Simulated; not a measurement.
# SrO6GeTe, a composed functional +U: a self-consistent calculation at fixed positions

Program: an electronic-structure code (development build), plane waves with its own PAW datasets. The cell is strained, with displaced atoms. It was generated, and needn't be a real material.

## Input

Lengths are in Å, energies in eV and positions fractional. Keys for the starting density, mixing and convergence are left out.

```yaml
crystal:
  lattice:
    - [2.406441, 4.326363, -0.015937]
    - [-2.476291, 4.366691, -0.11887]
    - [0.109806, -0.083028, 5.313334]
  atoms:
    - { symbol: Sr, position: [0.020434, 0.992579, 0.026439] }
    - { symbol: O, position: [0.386355, 0.643779, 0.32377] }
    - { symbol: O, position: [0.976349, 0.403954, 0.306454] }
    - { symbol: O, position: [0.642302, 0.980932, 0.286928] }
    - { symbol: O, position: [0.999671, 0.637007, 0.710689] }
    - { symbol: O, position: [0.642606, 0.363196, 0.686448] }
    - { symbol: O, position: [0.399256, 0.970866, 0.662515] }
    - { symbol: Ge, position: [0.720793, 0.65783, 0.447412] }
    - { symbol: Te, position: [0.350392, 0.31407, 0.504041] }
kpoints:
  mp_grid: { grid: [4, 4, 4], shift: [0.0, 0.0, 0.5] }
magnetization:
  spin_polarized: false
scf:
  occupations: { method: fermi_dirac }
  lower_state_search: "off"
hamiltonian:
  pseudopotentials: { kind: paw }
  xc: { exchange: slater, correlation: pbe }
  hubbard:
    projectors: all-electron-ortho-atomic
    sites: [{ species: Te, l: p, u_eff: 6.26 }]
basis:
  ecutwfc: 420
```

## Result

- Free energy: -17627.6596 eV per cell, -1958.6288 eV per atom (its zero depends on the PAW datasets)
- Energy extrapolated to zero smearing: -17627.6596 eV per cell
- Valence electrons: 76
- k-points at the start of the run: 32
- Spin: not polarised

Electrons near each atom are the smooth valence density's integral over a sphere (radii in Å: Sr 1.40, O 0.95, Ge 1.40, Te 1.40). The spheres may overlap, only waves up to 11 Å⁻¹ are summed, and the values aren't ionic charges.

| Atom | Electrons |
|---|---|
| Sr 1 | 8.13 |
| O 2 | 5.75 |
| O 3 | 6.21 |
| O 4 | 5.89 |
| O 5 | 5.71 |
| O 6 | 5.72 |
| O 7 | 5.78 |
| Ge 8 | 16.82 |
| Te 9 | 15.56 |

Eigenvalues of the Hubbard occupation matrices (for one spin):

- Te 9 5p: 0.36 0.36 0.37

Long-wave Fourier components of the smooth valence density, as the integral over the cell of the density times exp(-iG·r), in electrons:

| h k l | d, Å | Re | Im |
|---|---|---|---|
| 0 0 1 | 5.308 | -28.8 | -4.95 |
| 1 1 0 | 4.345 | -11.6 | 0.79 |
| 0 1 0 | 4.282 | -8.17 | 1.74 |
| 1 0 0 | 4.227 | -6.74 | 3.25 |
| 0 1 -1 | 3.420 | 12.0 | 0.02 |
| 1 1 -1 | 3.414 | 21.4 | -3.01 |
| 1 0 1 | 3.341 | 19.0 | -1.79 |
| 1 1 1 | 3.313 | 13.9 | 1.74 |
| 1 0 -1 | 3.273 | 11.4 | -1.56 |
| 0 1 1 | 3.252 | 18.4 | 1.22 |
| 0 0 2 | 2.654 | 1.47 | 3.01 |
| 1 2 0 | 2.507 | 10.3 | -1.29 |
| 2 1 0 | 2.474 | 7.54 | -5.54 |
| 1 -1 0 | 2.440 | 6.28 | -5.10 |

This state isn't known to be the ground state.
